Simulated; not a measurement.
# Cu9Bi2Cs3, r2SCAN: a self-consistent calculation at fixed positions

Program: an electronic-structure code (development build), plane waves with its own PAW datasets. The cell is a known structure type with other elements put in, then strained and with its atoms displaced. It was generated, and needn't be a real material.

## Input

Lengths are in Å, energies in eV and positions fractional. Keys for the starting density, mixing and convergence are left out.

```yaml
crystal:
  lattice:
    - [3.501467, 6.084323, 0.09254]
    - [-3.444182, 6.05125, 0.036575]
    - [0.068569, 0.091334, 8.720335]
  atoms:
    - { symbol: Cu, position: [0.169034, 0.683004, 0.680199] }
    - { symbol: Cu, position: [0.195145, 0.107551, 0.652049] }
    - { symbol: Cu, position: [0.662862, 0.165627, 0.665522] }
    - { symbol: Cu, position: [0.841405, 0.34316, 0.387691] }
    - { symbol: Cu, position: [0.384246, 0.813757, 0.319307] }
    - { symbol: Cu, position: [0.821656, 0.837731, 0.330109] }
    - { symbol: Cu, position: [0.464234, 0.97221, 0.977168] }
    - { symbol: Cu, position: [0.502096, 0.500997, 0.981569] }
    - { symbol: Cu, position: [0.983987, 0.494047, 0.97803] }
    - { symbol: Bi, position: [0.738809, 0.648882, 0.178834] }
    - { symbol: Bi, position: [0.356954, 0.299129, 0.78749] }
    - { symbol: Cs, position: [0.695123, 0.709628, 0.660993] }
    - { symbol: Cs, position: [0.304902, 0.325078, 0.298161] }
    - { symbol: Cs, position: [0.012766, 0.984716, 0.019069] }
kpoints:
  mp_grid: { grid: [3, 3, 2], shift: [0.0, 0.0, 0.0] }
magnetization:
  spin_polarized: false
scf:
  occupations: { method: fermi_dirac }
  lower_state_search: "off"
hamiltonian:
  pseudopotentials: { kind: paw }
  xc: r2scan
basis:
  ecutwfc: 500
```

## Result

- Free energy: -101547.4443 eV per cell, -7253.3889 eV per atom (its zero depends on the PAW datasets)
- Energy extrapolated to zero smearing: -101547.3337 eV per cell
- Valence electrons: 228
- k-points at the start of the run: 10
- Spin: not polarised

Electrons near each atom are the smooth valence density's integral over a sphere (radii in Å: Cu 1.40, Bi 1.40, Cs 1.40). The spheres may overlap, only waves up to 11 Å⁻¹ are summed, and the values aren't ionic charges.

| Atom | Electrons |
|---|---|
| Cu 1 | 18.24 |
| Cu 2 | 18.27 |
| Cu 3 | 18.68 |
| Cu 4 | 18.19 |
| Cu 5 | 18.28 |
| Cu 6 | 18.66 |
| Cu 7 | 18.34 |
| Cu 8 | 18.19 |
| Cu 9 | 18.55 |
| Bi 10 | 13.40 |
| Bi 11 | 13.37 |
| Cs 12 | 6.76 |
| Cs 13 | 6.71 |
| Cs 14 | 6.69 |

Long-wave Fourier components of the smooth valence density, as its integral over the cell times exp(-iG·r), in electrons:

| h k l | d, Å | Re | Im |
|---|---|---|---|
| 0 0 1 | 8.718 | 6.65 | 9.32 |
| 1 1 0 | 6.067 | -19.5 | -11.2 |
| 1 0 0 | 6.051 | -14.4 | 2.23 |
| 0 1 0 | 6.003 | -5.31 | 8.23 |
| 1 1 1 | 5.029 | -52.2 | 6.60 |
| 1 0 1 | 5.029 | 17.3 | -11.2 |
| 0 1 -1 | 4.952 | -57.2 | 1.47 |
| 0 1 1 | 4.937 | 11.4 | 12.9 |
| 1 1 -1 | 4.931 | 12.7 | -10.4 |
| 1 0 -1 | 4.916 | -55.3 | -0.81 |
| 0 0 2 | 4.359 | -10.9 | 6.84 |
| 1 0 2 | 3.578 | -14.1 | 3.73 |
| 1 1 2 | 3.576 | 10.2 | -29.2 |
| 0 1 -2 | 3.533 | -12.6 | 1.06 |

This state isn't known to be the ground state.
